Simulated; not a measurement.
# Au2Sr6S4, PBE: a self-consistent calculation at fixed positions

Program: an electronic-structure code (development build), plane waves with its own PAW datasets. The cell is a slab in vacuum. It was generated, and needn't be a real material.

## Input

Lengths are in Å, energies in eV and positions fractional. Keys for the starting density, mixing and convergence are left out.

```yaml
crystal:
  lattice:
    - [7.365892, 0.0, 0.0]
    - [-3.572574, -7.449734, 0.0]
    - [0.0, 0.0, 15.478453]
  atoms:
    - { symbol: Au, position: [0.852471, 0.795719, 0.209201] }
    - { symbol: Au, position: [0.395836, 0.754606, 0.221763] }
    - { symbol: Sr, position: [0.25929, 0.009488, 0.012946] }
    - { symbol: Sr, position: [0.740041, 0.969589, 0.025815] }
    - { symbol: S, position: [0.916466, 0.858017, 0.352375] }
    - { symbol: S, position: [0.856033, 0.722192, 0.076069] }
    - { symbol: S, position: [0.232413, 0.444547, 0.261511] }
    - { symbol: S, position: [0.537574, 0.104448, 0.169362] }
    - { symbol: Sr, position: [0.338668, 0.138961, 0.292156] }
    - { symbol: Sr, position: [0.935076, 0.409028, 0.117353] }
    - { symbol: Sr, position: [0.450477, 0.420516, 0.120083] }
    - { symbol: Sr, position: [0.815551, 0.125442, 0.316095] }
kpoints:
  mp_grid: { grid: [3, 3, 1], shift: [0.0, 0.5, 0.0] }
magnetization:
  spin_polarized: false
scf:
  occupations: { method: fermi_dirac }
  lower_state_search: "off"
hamiltonian:
  pseudopotentials: { kind: paw }
  xc: pbe
basis:
  ecutwfc: 420
```

## Result

- Free energy: -51179.0986 eV per cell, -4264.9249 eV per atom (its zero depends on the PAW datasets)
- Energy extrapolated to zero smearing: -51178.9385 eV per cell
- Valence electrons: 122
- k-points at the start of the run: 5
- Spin: not polarised

Electrons near each atom are the smooth valence density's integral over a sphere (radii in Å: Au 1.40, Sr 1.40, S 1.32). The spheres may overlap, only waves up to 11 Å⁻¹ are summed, and the values aren't ionic charges.

| Atom | Electrons |
|---|---|
| Au 1 | 18.12 |
| Au 2 | 17.79 |
| Sr 3 | 7.99 |
| Sr 4 | 8.07 |
| S 5 | 5.40 |
| S 6 | 5.67 |
| S 7 | 5.38 |
| S 8 | 5.44 |
| Sr 9 | 8.16 |
| Sr 10 | 8.03 |
| Sr 11 | 8.10 |
| Sr 12 | 8.08 |

Long-wave Fourier components of the smooth valence density, as its integral over the cell times exp(-iG·r), in electrons:

| h k l | d, Å | Re | Im |
|---|---|---|---|
| 0 0 1 | 15.479 | 38.9 | -88.1 |
| 0 0 2 | 7.739 | -33.8 | -28.4 |
| 0 1 0 | 7.450 | 20.5 | 18.8 |
| 0 1 1 | 6.713 | 20.1 | -2.69 |
| 0 1 -1 | 6.713 | -14.4 | 15.3 |
| 1 0 0 | 6.642 | -2.34 | 7.13 |
| 1 -1 0 | 6.564 | 10.7 | 4.26 |
| 1 0 1 | 6.104 | 0.51 | 7.43 |
| 1 0 -1 | 6.104 | -7.30 | 0.24 |
| 1 -1 1 | 6.043 | 8.32 | -11.3 |
| 1 -1 -1 | 6.043 | -5.80 | 3.51 |
| 0 1 2 | 5.367 | 12.7 | -2.64 |
| 0 1 -2 | 5.367 | -8.53 | -27.5 |
| 0 0 3 | 5.160 | -1.30 | 14.7 |

This state isn't known to be the ground state.
